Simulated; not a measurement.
# Mg2Cu4O6, r2SCAN +U: a self-consistent calculation at fixed positions

Program: an electronic-structure code (development build), plane waves with its own PAW datasets. The cell is strained, with displaced atoms. It was generated, and needn't be a real material.

## Input

Lengths are in Å, energies in eV and positions fractional. Keys for the starting density, mixing and convergence are left out.

```yaml
crystal:
  lattice:
    - [4.17786, -0.016319, 0.056713]
    - [-0.038145, 9.517651, 0.239508]
    - [0.045229, 0.081714, 3.100413]
  atoms:
    - { symbol: Mg, position: [0.203499, 0.246204, 0.423958] }
    - { symbol: Mg, position: [0.762611, 0.750261, 0.684876] }
    - { symbol: Cu, position: [0.820066, 0.08251, 0.776503] }
    - { symbol: Cu, position: [0.799179, 0.413861, 0.816319] }
    - { symbol: Cu, position: [0.229914, 0.917179, 0.20959] }
    - { symbol: Cu, position: [0.234116, 0.584569, 0.146575] }
    - { symbol: O, position: [0.726956, 0.255603, 0.499683] }
    - { symbol: O, position: [0.287259, 0.75205, 0.485287] }
    - { symbol: O, position: [0.250151, 0.091229, 0.901066] }
    - { symbol: O, position: [0.29592, 0.405564, 0.806374] }
    - { symbol: O, position: [0.74309, 0.892693, 0.137261] }
    - { symbol: O, position: [0.788724, 0.58047, 0.113163] }
kpoints:
  mp_grid: { grid: [4, 2, 6], shift: [0.5, 0.0, 0.0] }
magnetization:
  spin_polarized: false
scf:
  occupations: { method: fermi_dirac, width: 0.0107 }
  lower_state_search: "off"
hamiltonian:
  pseudopotentials: { kind: paw }
  xc: r2scan
  hubbard:
    projectors: all-electron-ortho-atomic
    sites: [{ species: Cu, l: d, u_eff: 5.58 }]
basis:
  ecutwfc: 500
```

## Result

- Free energy: -33783.6786 eV per cell, -2815.3065 eV per atom (its zero depends on the PAW datasets)
- Energy extrapolated to zero smearing: -33783.6781 eV per cell
- Valence electrons: 132
- k-points at the start of the run: 24
- Spin: not polarised

Electrons near each atom are the smooth valence density's integral over a sphere (radii in Å: Mg 1.40, Cu 1.40, O 0.95). The spheres may overlap, only waves up to 11 Å⁻¹ are summed, and the values aren't ionic charges.

| Atom | Electrons |
|---|---|
| Mg 1 | 9.64 |
| Mg 2 | 9.54 |
| Cu 3 | 19.12 |
| Cu 4 | 19.19 |
| Cu 5 | 19.37 |
| Cu 6 | 18.92 |
| O 7 | 5.73 |
| O 8 | 5.74 |
| O 9 | 5.72 |
| O 10 | 5.65 |
| O 11 | 5.67 |
| O 12 | 5.71 |

Eigenvalues of the Hubbard occupation matrices (for one spin):

- Cu 3 3d: 0.82 0.98 1.00 1.00 1.00
- Cu 4 3d: 0.78 0.98 0.99 1.00 1.00
- Cu 5 3d: 0.78 0.98 0.99 0.99 1.00
- Cu 6 3d: 0.79 0.98 1.00 1.00 1.00

Long-wave Fourier components of the smooth valence density, as its integral over the cell times exp(-iG·r), in electrons:

| h k l | d, Å | Re | Im |
|---|---|---|---|
| 0 1 0 | 9.508 | -0.07 | -0.09 |
| 0 2 0 | 4.754 | 13.9 | 1.14 |
| 1 0 0 | 4.176 | 16.1 | -1.63 |
| 1 -1 0 | 3.837 | -12.3 | 3.38 |
| 1 1 0 | 3.811 | 16.6 | -6.34 |
| 0 3 0 | 3.169 | -0.78 | -0.35 |
| 1 -2 0 | 3.152 | 8.66 | 1.99 |
| 1 2 0 | 3.124 | 3.62 | -5.36 |
| 0 0 1 | 3.096 | 14.3 | 5.40 |
| 0 1 1 | 2.990 | 18.4 | 3.57 |
| 0 1 -1 | 2.901 | -30.5 | 8.66 |
| 0 2 1 | 2.658 | 32.1 | -4.88 |
| 1 -3 0 | 2.536 | -41.5 | 2.37 |
| 0 2 -1 | 2.535 | 27.8 | -1.46 |

This state isn't known to be the ground state.
